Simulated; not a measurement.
# ReLuSr2O6, r2SCAN: a self-consistent calculation at fixed positions

Program: an electronic-structure code (development build), plane waves with its own PAW datasets. The cell is a known structure type with other elements put in, at an estimated volume. It was generated, and needn't be a real material.

## Input

Lengths are in Å, energies in eV and positions fractional. Keys for the starting density, mixing and convergence are left out.

```yaml
crystal:
  lattice:
    - [0.0, 4.15705042, 4.15705042]
    - [4.15705042, 0.0, 4.15705042]
    - [4.15705042, 4.15705042, 0.0]
  atoms:
    - { symbol: Re, position: [0.0, 0.0, 0.0], spin: 2.0 }
    - { symbol: Lu, position: [0.5, 0.5, 0.5] }
    - { symbol: Sr, position: [0.25, 0.25, 0.25] }
    - { symbol: Sr, position: [0.75, 0.75, 0.75] }
    - { symbol: O, position: [0.764610695, 0.235389305, 0.235389305] }
    - { symbol: O, position: [0.235389305, 0.764610695, 0.764610695] }
    - { symbol: O, position: [0.235389305, 0.764610695, 0.235389305] }
    - { symbol: O, position: [0.764610695, 0.235389305, 0.764610695] }
    - { symbol: O, position: [0.235389305, 0.235389305, 0.764610695] }
    - { symbol: O, position: [0.764610695, 0.764610695, 0.235389305] }
kpoints:
  mp_grid: { grid: [4, 4, 4], shift: [0.0, 0.0, 0.0] }
magnetization:
  spin_polarized: true
scf:
  occupations: { method: fermi_dirac }
hamiltonian:
  pseudopotentials: { kind: paw }
  xc: r2scan
basis:
  ecutwfc: 500
```

## Result

- Free energy: -36159.4240 eV per cell, -3615.9424 eV per atom (its zero depends on the PAW datasets)
- Energy extrapolated to zero smearing: -36159.3738 eV per cell
- Valence electrons: 96
- k-points at the start of the run: 8
- Spin: collinear
- Total spin moment of the cell: about 2.0 μB

Electrons near each atom are the smooth valence density's integral over a sphere (radii in Å: Re 1.40, Lu 1.40, Sr 1.40, O 0.95). The spheres may overlap, only waves up to 11 Å⁻¹ are summed, and the values aren't ionic charges. The spin moments are the program's own, from other spheres that don't overlap.

| Atom | Electrons | Spin moment, μB |
|---|---|---|
| Re 1 | 14.38 | 0.92 |
| Lu 2 | 23.20 | 0.02 |
| Sr 3 | 7.93 | 0.01 |
| Sr 4 | 7.93 | 0.01 |
| O 5 | 5.75 | 0.03 |
| O 6 | 5.75 | 0.03 |
| O 7 | 5.75 | 0.03 |
| O 8 | 5.75 | 0.03 |
| O 9 | 5.75 | 0.03 |
| O 10 | 5.75 | 0.03 |

Long-wave Fourier components of the smooth valence density, as its integral over the cell times exp(-iG·r), in electrons:

| h k l | d, Å | Re | Im |
|---|---|---|---|
| 0 1 0 | 4.800 | -6.67 | 0.00 |
| 1 0 0 | 4.800 | -6.67 | 0.00 |
| 1 1 1 | 4.800 | -6.67 | 0.00 |
| 0 0 1 | 4.800 | -6.67 | 0.00 |
| 0 1 1 | 4.157 | 28.7 | 0.00 |
| 1 0 1 | 4.157 | 28.7 | 0.00 |
| 1 1 0 | 4.157 | 28.7 | 0.00 |
| 0 1 -1 | 2.939 | 25.2 | 0.00 |
| 1 0 -1 | 2.939 | 25.2 | 0.00 |
| 1 1 2 | 2.939 | 25.2 | 0.00 |
| 1 2 1 | 2.939 | 25.2 | 0.00 |
| 1 -1 0 | 2.939 | 25.2 | 0.00 |
| 2 1 1 | 2.939 | 25.2 | 0.00 |
| 0 2 1 | 2.507 | -9.52 | 0.00 |

This state isn't known to be the ground state.
